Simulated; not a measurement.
# Er2As4Cu2, a composed functional: a self-consistent calculation at fixed positions

Program: an electronic-structure code (development build), plane waves with its own PAW datasets. The cell matches entry 8100827 of the Crystallography Open Database, at 0.972 times its volume per atom.

## Input

Lengths are in Å, energies in eV and positions fractional. Keys for the starting density, mixing and convergence are left out.

```yaml
crystal:
  lattice:
    - [3.828726, 0.0, 0.0]
    - [0.0, 3.828726, 0.0]
    - [0.0, 0.0, 9.710005]
  atoms:
    - { symbol: Er, position: [0.25, 0.25, 0.23673] }
    - { symbol: Er, position: [0.75, 0.75, 0.76327] }
    - { symbol: As, position: [0.75, 0.25, 0.0] }
    - { symbol: As, position: [0.25, 0.75, 0.0] }
    - { symbol: As, position: [0.75, 0.75, 0.33681] }
    - { symbol: As, position: [0.25, 0.25, 0.66319] }
    - { symbol: Cu, position: [0.75, 0.25, 0.5] }
    - { symbol: Cu, position: [0.25, 0.75, 0.5] }
kpoints:
  mp_grid: { grid: [5, 5, 2], shift: [0.5, 0.5, 0.5] }
magnetization:
  spin_polarized: false
scf:
  occupations: { method: fermi_dirac }
  lower_state_search: "off"
hamiltonian:
  pseudopotentials: { kind: paw }
  xc:
    exchange: { pbe: { weight: 1.0, kappa: 0.866, mu: 0.2386 } }
    correlation: lda
basis:
  ecutwfc: 420
```

## Result

- Free energy: -57331.4304 eV per cell, -7166.4288 eV per atom (its zero depends on the PAW datasets)
- Energy extrapolated to zero smearing: -57330.9206 eV per cell
- Valence electrons: 142
- k-points at the start of the run: 6
- Spin: not polarised

Electrons near each atom are the smooth valence density's integral over a sphere (radii in Å: Er 1.40, As 1.40, Cu 1.40). The spheres may overlap, only waves up to 11 Å⁻¹ are summed, and the values aren't ionic charges.

| Atom | Electrons |
|---|---|
| Er 1 | 20.16 |
| Er 2 | 20.16 |
| As 3 | 14.17 |
| As 4 | 14.17 |
| As 5 | 14.39 |
| As 6 | 14.39 |
| Cu 7 | 18.80 |
| Cu 8 | 18.80 |

Long-wave Fourier components of the smooth valence density, as its integral over the cell times exp(-iG·r), in electrons:

| h k l | d, Å | Re | Im |
|---|---|---|---|
| 0 0 1 | 9.710 | -19.6 | 0.00 |
| 0 0 2 | 4.855 | 11.4 | 0.00 |
| 0 1 1 | 3.562 | -12.9 | 0.00 |
| 0 1 -1 | 3.562 | 12.9 | 0.00 |
| 1 0 1 | 3.562 | -12.9 | 0.00 |
| 1 0 -1 | 3.562 | 12.9 | 0.00 |
| 0 0 3 | 3.237 | 4.48 | 0.00 |
| 0 1 2 | 3.006 | -22.8 | 0.00 |
| 0 1 -2 | 3.006 | 22.8 | 0.00 |
| 1 0 2 | 3.006 | -22.8 | 0.00 |
| 1 0 -2 | 3.006 | 22.8 | 0.00 |
| 1 1 0 | 2.707 | 0.74 | 0.00 |
| 1 -1 0 | 2.707 | -0.74 | 0.00 |
| 1 1 1 | 2.608 | -1.64 | 0.00 |

This state isn't known to be the ground state.
